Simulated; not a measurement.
# Rb2Mg8Os6, r2SCAN: a self-consistent calculation at fixed positions

Program: an electronic-structure code (development build), plane waves with its own PAW datasets. The cell is a known structure type with other elements put in, at an estimated volume. It was generated, and needn't be a real material.

## Input

Lengths are in Å, energies in eV and positions fractional. Keys for the starting density, mixing and convergence are left out.

```yaml
crystal:
  lattice:
    - [4.387058, 0.0, 0.0]
    - [2.193529, -7.234196, 0.0]
    - [0.0, 0.0, -12.379268]
  atoms:
    - { symbol: Rb, position: [0.82448, 0.35104, 0.75] }
    - { symbol: Rb, position: [0.17552, 0.64896, 0.25] }
    - { symbol: Mg, position: [0.17988, 0.64024, 0.94452] }
    - { symbol: Mg, position: [0.82012, 0.35976, 0.44452] }
    - { symbol: Mg, position: [0.82012, 0.35976, 0.05548] }
    - { symbol: Mg, position: [0.17988, 0.64024, 0.55548] }
    - { symbol: Mg, position: [0.53551, 0.92898, 0.87234] }
    - { symbol: Mg, position: [0.46449, 0.07102, 0.37234] }
    - { symbol: Mg, position: [0.46449, 0.07102, 0.12766] }
    - { symbol: Mg, position: [0.53551, 0.92898, 0.62766] }
    - { symbol: Os, position: [0.36512, 0.26976, 0.94564] }
    - { symbol: Os, position: [0.63488, 0.73024, 0.44564] }
    - { symbol: Os, position: [0.63488, 0.73024, 0.05436] }
    - { symbol: Os, position: [0.36512, 0.26976, 0.55436] }
    - { symbol: Os, position: [0.08984, 0.82032, 0.75] }
    - { symbol: Os, position: [0.91016, 0.17968, 0.25] }
kpoints:
  mp_grid: { grid: [4, 3, 2], shift: [0.0, 0.0, 0.5] }
magnetization:
  spin_polarized: false
scf:
  occupations: { method: fermi_dirac }
  lower_state_search: "off"
hamiltonian:
  pseudopotentials: { kind: paw }
  xc: r2scan
basis:
  ecutwfc: 500
```

## Result

- Free energy: -90329.9359 eV per cell, -5645.6210 eV per atom (its zero depends on the PAW datasets)
- Energy extrapolated to zero smearing: -90329.3826 eV per cell
- Valence electrons: 194
- k-points at the start of the run: 7
- Spin: not polarised

Electrons near each atom are the smooth valence density's integral over a sphere (radii in Å: Rb 1.40, Mg 1.40, Os 1.40). The spheres may overlap, only waves up to 11 Å⁻¹ are summed, and the values aren't ionic charges.

| Atom | Electrons |
|---|---|
| Rb 1 | 7.50 |
| Rb 2 | 7.50 |
| Mg 3 | 9.15 |
| Mg 4 | 9.15 |
| Mg 5 | 9.15 |
| Mg 6 | 9.15 |
| Mg 7 | 9.11 |
| Mg 8 | 9.11 |
| Mg 9 | 9.11 |
| Mg 10 | 9.11 |
| Os 11 | 14.72 |
| Os 12 | 14.72 |
| Os 13 | 14.72 |
| Os 14 | 14.72 |
| Os 15 | 14.64 |
| Os 16 | 14.64 |

Long-wave Fourier components of the smooth valence density, as its integral over the cell times exp(-iG·r), in electrons:

| h k l | d, Å | Re | Im |
|---|---|---|---|
| 0 1 0 | 7.234 | 5.99 | 0.00 |
| 0 1 1 | 6.246 | -15.7 | 0.00 |
| 0 1 -1 | 6.246 | 15.7 | 0.00 |
| 0 0 2 | 6.190 | 27.5 | 0.00 |
| 0 1 2 | 4.703 | -25.6 | 0.00 |
| 0 1 -2 | 4.703 | -25.6 | 0.00 |
| 1 0 0 | 4.198 | -23.9 | 0.00 |
| 1 1 0 | 4.198 | -23.9 | 0.00 |
| 1 0 1 | 3.976 | 18.7 | 0.00 |
| 1 0 -1 | 3.976 | -18.7 | 0.00 |
| 1 1 1 | 3.976 | -18.7 | 0.00 |
| 1 1 -1 | 3.976 | 18.7 | 0.00 |
| 0 2 0 | 3.617 | -45.0 | 0.00 |
| 0 1 3 | 3.584 | 18.0 | 0.00 |

This state isn't known to be the ground state.
